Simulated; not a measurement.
# Cl2Bi2, HSE06: a self-consistent calculation at fixed positions

Program: an electronic-structure code (development build), plane waves with its own PAW datasets. The cell is a known structure type with other elements put in, then strained and with its atoms displaced. It was generated, and needn't be a real material.

## Input

Lengths are in Å, energies in eV and positions fractional. Keys for the starting density, mixing and convergence are left out.

```yaml
crystal:
  lattice:
    - [4.930696, -0.047269, 0.0095]
    - [-0.047269, 5.023984, -0.102701]
    - [0.009055, -0.0979, 4.800479]
  atoms:
    - { symbol: Cl, position: [0.93999, 0.416797, 0.406441] }
    - { symbol: Cl, position: [0.474932, 0.968432, 0.576529] }
    - { symbol: Bi, position: [0.948296, 0.999433, 0.015364] }
    - { symbol: Bi, position: [0.504868, 0.48818, 0.986158] }
kpoints:
  mp_grid: { grid: [2, 2, 3], shift: [0, 0, 0] }
magnetization:
  spin_polarized: false
scf:
  occupations: { method: fermi_dirac, width: 0.0609 }
hamiltonian:
  pseudopotentials: { kind: paw }
  xc: hse06
basis:
  ecutwfc: 420
```

## Result

The hybrid ran on the mesh above. Its free energy and density were then corrected to a 4×4×4 mesh, by adding the change that a PBE run showed between the two meshes.

- Free energy: -26960.9536 eV per cell, -6740.2384 eV per atom (its zero depends on the PAW datasets)
- Valence electrons: 44
- k-points at the start of the run: 8
- Spin: not polarised

Electrons near each atom are the smooth valence density's integral over a sphere (radii in Å: Cl 1.28, Bi 1.40). The spheres may overlap, only waves up to 11 Å⁻¹ are summed, and the values aren't ionic charges.

| Atom | Electrons |
|---|---|
| Cl 1 | 6.18 |
| Cl 2 | 6.16 |
| Bi 3 | 12.57 |
| Bi 4 | 12.55 |

Long-wave Fourier components of the smooth valence density, as its integral over the cell times exp(-iG·r), in electrons:

| h k l | d, Å | Re | Im |
|---|---|---|---|
| 0 1 0 | 5.020 | 0.71 | -2.49 |
| 1 0 0 | 4.930 | -0.95 | 5.15 |
| 0 0 1 | 4.798 | 13.1 | -0.60 |
| 1 -1 0 | 3.551 | 8.98 | 2.74 |
| 0 1 -1 | 3.541 | 0.81 | -1.98 |
| 1 1 0 | 3.485 | 10.7 | -1.58 |
| 1 0 1 | 3.444 | 1.34 | -3.17 |
| 1 0 -1 | 3.433 | -1.39 | 8.10 |
| 0 1 1 | 3.400 | -1.98 | 2.61 |
| 1 -1 1 | 2.898 | 20.8 | 1.27 |
| 1 1 -1 | 2.855 | 19.4 | 6.14 |
| 1 -1 -1 | 2.813 | 19.1 | 0.80 |
| 1 1 1 | 2.785 | 17.6 | 5.38 |
| 0 2 0 | 2.510 | 16.0 | 4.17 |

This state isn't known to be the ground state.
